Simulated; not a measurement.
# MnFI3, LC-ωPBE: a self-consistent calculation at fixed positions

Program: an electronic-structure code (development build), plane waves with its own PAW datasets. The system is an isolated atom, molecule or cluster in a periodic box.

## Input

Lengths are in Å, energies in eV and positions fractional. Keys for the starting density, mixing and convergence are left out.

```yaml
crystal:
  lattice:
    - [11.116084, 0.0, 0.0]
    - [0.0, 11.116084, 0.0]
    - [0.0, 0.0, 11.116084]
  atoms:
    - { symbol: Mn, position: [0.5, 0.5, 0.5], spin: 4.5 }
    - { symbol: F, position: [0.596407994, 0.596407994, 0.596407994] }
    - { symbol: I, position: [0.634937322, 0.365062678, 0.365062678] }
    - { symbol: I, position: [0.365062678, 0.634937322, 0.365062678] }
    - { symbol: I, position: [0.365062678, 0.365062678, 0.634937322] }
kpoints:
  mp_grid: { grid: [1, 1, 1], shift: [0, 0, 0] }
magnetization:
  spin_polarized: true
scf:
  occupations: { method: fermi_dirac }
hamiltonian:
  pseudopotentials: { kind: paw }
  xc: lc_wpbe
total_charge: 1
basis:
  ecutwfc: 420
```

## Result

- Free energy: -27234.7824 eV per cell, -5446.9565 eV per atom (its zero depends on the PAW datasets)
- Energy extrapolated to zero smearing: -27234.7824 eV per cell
- Valence electrons: 72
- k-points at the start of the run: 1
- Spin: collinear
- Total spin moment of the cell: about 2.0 μB

Electrons near each atom are the smooth valence density's integral over a sphere (radii in Å: Mn 1.40, F 0.96, I 1.40). The spheres may overlap, only waves up to 11 Å⁻¹ are summed, and the values aren't ionic charges. The spin moments are the program's own, from other spheres that don't overlap.

| Atom | Electrons | Spin moment, μB |
|---|---|---|
| Mn 1 | 14.32 | 3.59 |
| F 2 | 6.68 | 0.09 |
| I 3 | 14.93 | -0.44 |
| I 4 | 14.93 | -0.44 |
| I 5 | 14.93 | -0.44 |

Long-wave Fourier components of the smooth valence density, as its integral over the cell times exp(-iG·r), in electrons:

| h k l | d, Å | Re | Im |
|---|---|---|---|
| 0 0 1 | 11.116 | -51.8 | -7.86 |
| 0 1 0 | 11.116 | -51.8 | -7.86 |
| 1 0 0 | 11.116 | -51.8 | -7.86 |
| 0 1 1 | 7.860 | 45.0 | 8.73 |
| 0 1 -1 | 7.860 | 32.3 | 0.00 |
| 1 0 1 | 7.860 | 45.0 | 8.73 |
| 1 0 -1 | 7.860 | 32.3 | 0.00 |
| 1 1 0 | 7.860 | 45.0 | 8.73 |
| 1 -1 0 | 7.860 | 32.3 | 0.00 |
| 1 1 1 | 6.418 | -41.0 | -26.8 |
| 1 1 -1 | 6.418 | -26.4 | 17.5 |
| 1 -1 1 | 6.418 | -26.4 | 17.5 |
| 1 -1 -1 | 6.418 | -26.4 | -17.5 |
| 0 0 2 | 5.558 | 10.2 | 7.60 |

This state isn't known to be the ground state.
